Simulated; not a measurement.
# Fe2Y2Se2O2, PBE: a self-consistent calculation at fixed positions

Program: an electronic-structure code (development build), plane waves with its own PAW datasets. The cell is a known structure type with other elements put in, then strained and with its atoms displaced. It was generated, and needn't be a real material.

## Input

Lengths are in Å, energies in eV and positions fractional. Keys for the starting density, mixing and convergence are left out.

```yaml
crystal:
  lattice:
    - [1.906934, 3.306924, 0.00412]
    - [-1.974262, 3.345796, -0.049367]
    - [0.16179, -0.079021, 11.677936]
  atoms:
    - { symbol: Fe, position: [0.07948, 0.971727, 0.438332] }
    - { symbol: Fe, position: [0.992643, 0.028148, 0.937412] }
    - { symbol: "Y", position: [0.327858, 0.361633, 0.706875] }
    - { symbol: "Y", position: [0.673717, 0.643666, 0.204716] }
    - { symbol: Se, position: [0.683827, 0.671269, 0.531107] }
    - { symbol: Se, position: [0.31281, 0.326374, 0.036133] }
    - { symbol: O, position: [0.05779, 0.996663, 0.287214] }
    - { symbol: O, position: [0.043641, 0.974269, 0.767456] }
kpoints:
  mp_grid: { grid: [5, 5, 2], shift: [0.5, 0.0, 0.5] }
magnetization:
  spin_polarized: false
scf:
  occupations: { method: fermi_dirac }
  lower_state_search: "off"
hamiltonian:
  pseudopotentials: { kind: paw }
  xc: pbe
basis:
  ecutwfc: 420
```

## Result

- Free energy: -28736.7916 eV per cell, -3592.0989 eV per atom (its zero depends on the PAW datasets)
- Energy extrapolated to zero smearing: -28736.6339 eV per cell
- Valence electrons: 98
- k-points at the start of the run: 25
- Spin: not polarised

Electrons near each atom are the smooth valence density's integral over a sphere (radii in Å: Fe 1.40, Y 1.40, Se 1.40, O 0.95). The spheres may overlap, only waves up to 11 Å⁻¹ are summed, and the values aren't ionic charges.

| Atom | Electrons |
|---|---|
| Fe 1 | 16.07 |
| Fe 2 | 15.59 |
| Y 3 | 8.86 |
| Y 4 | 8.82 |
| Se 5 | 15.20 |
| Se 6 | 15.19 |
| O 7 | 5.71 |
| O 8 | 5.67 |

Long-wave Fourier components of the smooth valence density, as its integral over the cell times exp(-iG·r), in electrons:

| h k l | d, Å | Re | Im |
|---|---|---|---|
| 0 0 1 | 11.674 | -0.72 | -0.23 |
| 0 0 2 | 5.837 | 21.6 | 3.31 |
| 0 0 3 | 3.891 | 0.54 | -2.01 |
| 0 1 0 | 3.381 | 15.1 | 0.93 |
| 1 1 0 | 3.326 | 13.6 | -7.72 |
| 1 0 0 | 3.322 | 17.2 | -8.35 |
| 0 1 -1 | 3.274 | -5.63 | -21.3 |
| 0 1 1 | 3.221 | 4.63 | -21.0 |
| 1 0 1 | 3.210 | 3.46 | -10.7 |
| 1 1 -1 | 3.209 | 7.64 | 15.6 |
| 1 1 1 | 3.187 | -8.39 | 17.8 |
| 1 0 -1 | 3.182 | -1.35 | -12.4 |
| 0 1 -2 | 2.965 | 4.52 | -26.8 |
| 0 0 4 | 2.918 | 25.5 | 10.5 |

This state isn't known to be the ground state.
